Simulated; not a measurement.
# Na4O8Cr2, a composed functional: a self-consistent calculation at fixed positions

Program: an electronic-structure code (development build), plane waves with its own PAW datasets. The cell matches entry 2107101 of the Crystallography Open Database, at 1.003 times its volume per atom.

## Input

Lengths are in Å, energies in eV and positions fractional. Keys for the starting density, mixing and convergence are left out.

```yaml
crystal:
  lattice:
    - [2.933504, 4.629452, 0.0]
    - [2.933504, -4.629452, 0.0]
    - [0.0, 0.0, -7.151104]
  atoms:
    - { symbol: Na, position: [0.1882, 0.8118, 0.75] }
    - { symbol: Na, position: [0.8118, 0.1882, 0.25] }
    - { symbol: O, position: [0.72758, 0.81244, 0.75] }
    - { symbol: O, position: [0.27242, 0.18756, 0.25] }
    - { symbol: O, position: [0.81244, 0.72758, 0.25] }
    - { symbol: O, position: [0.18756, 0.27242, 0.75] }
    - { symbol: O, position: [0.24929, 0.75071, 0.43598] }
    - { symbol: O, position: [0.75071, 0.24929, 0.93598] }
    - { symbol: O, position: [0.75071, 0.24929, 0.56402] }
    - { symbol: O, position: [0.24929, 0.75071, 0.06402] }
    - { symbol: Na, position: [0.5, 0.5, 0.0] }
    - { symbol: Na, position: [0.5, 0.5, 0.5] }
    - { symbol: Cr, position: [0.85361, 0.14639, 0.75] }
    - { symbol: Cr, position: [0.14639, 0.85361, 0.25] }
kpoints:
  mp_grid: { grid: [4, 4, 3], shift: [0.5, 0.5, 0.0] }
magnetization:
  spin_polarized: false
scf:
  occupations: { method: fermi_dirac, width: 0.0389 }
  lower_state_search: "off"
hamiltonian:
  pseudopotentials: { kind: paw }
  xc: { exchange: r2scan, correlation: pbesol }
basis:
  ecutwfc: 500
```

## Result

- Free energy: -17302.0523 eV per cell, -1235.8609 eV per atom (its zero depends on the PAW datasets)
- Energy extrapolated to zero smearing: -17302.0523 eV per cell
- Valence electrons: 112
- k-points at the start of the run: 12
- Spin: not polarised

Electrons near each atom are the smooth valence density's integral over a sphere (radii in Å: Na 1.40, O 0.95, Cr 1.40). The spheres may overlap, only waves up to 11 Å⁻¹ are summed, and the values aren't ionic charges.

| Atom | Electrons |
|---|---|
| Na 1 | 8.27 |
| Na 2 | 8.27 |
| O 3 | 5.73 |
| O 4 | 5.73 |
| O 5 | 5.73 |
| O 6 | 5.73 |
| O 7 | 5.74 |
| O 8 | 5.74 |
| O 9 | 5.74 |
| O 10 | 5.74 |
| Na 11 | 8.34 |
| Na 12 | 8.34 |
| Cr 13 | 16.85 |
| Cr 14 | 16.85 |

Long-wave Fourier components of the smooth valence density, as its integral over the cell times exp(-iG·r), in electrons:

| h k l | d, Å | Re | Im |
|---|---|---|---|
| 0 1 0 | 4.956 | 7.03 | 0.00 |
| 1 0 0 | 4.956 | 7.03 | 0.00 |
| 1 -1 0 | 4.630 | -4.52 | 0.00 |
| 0 1 1 | 4.073 | 12.3 | 0.00 |
| 0 1 -1 | 4.073 | -12.3 | 0.00 |
| 1 0 1 | 4.073 | -12.3 | 0.00 |
| 1 0 -1 | 4.073 | 12.3 | 0.00 |
| 1 -1 1 | 3.886 | -20.5 | 0.00 |
| 1 -1 -1 | 3.886 | 20.5 | 0.00 |
| 0 0 2 | 3.576 | -26.1 | 0.00 |
| 1 1 0 | 2.933 | 44.9 | 0.00 |
| 1 0 2 | 2.900 | -31.1 | 0.00 |
| 1 0 -2 | 2.900 | -31.1 | 0.00 |
| 0 1 2 | 2.900 | -31.1 | 0.00 |

This state isn't known to be the ground state.
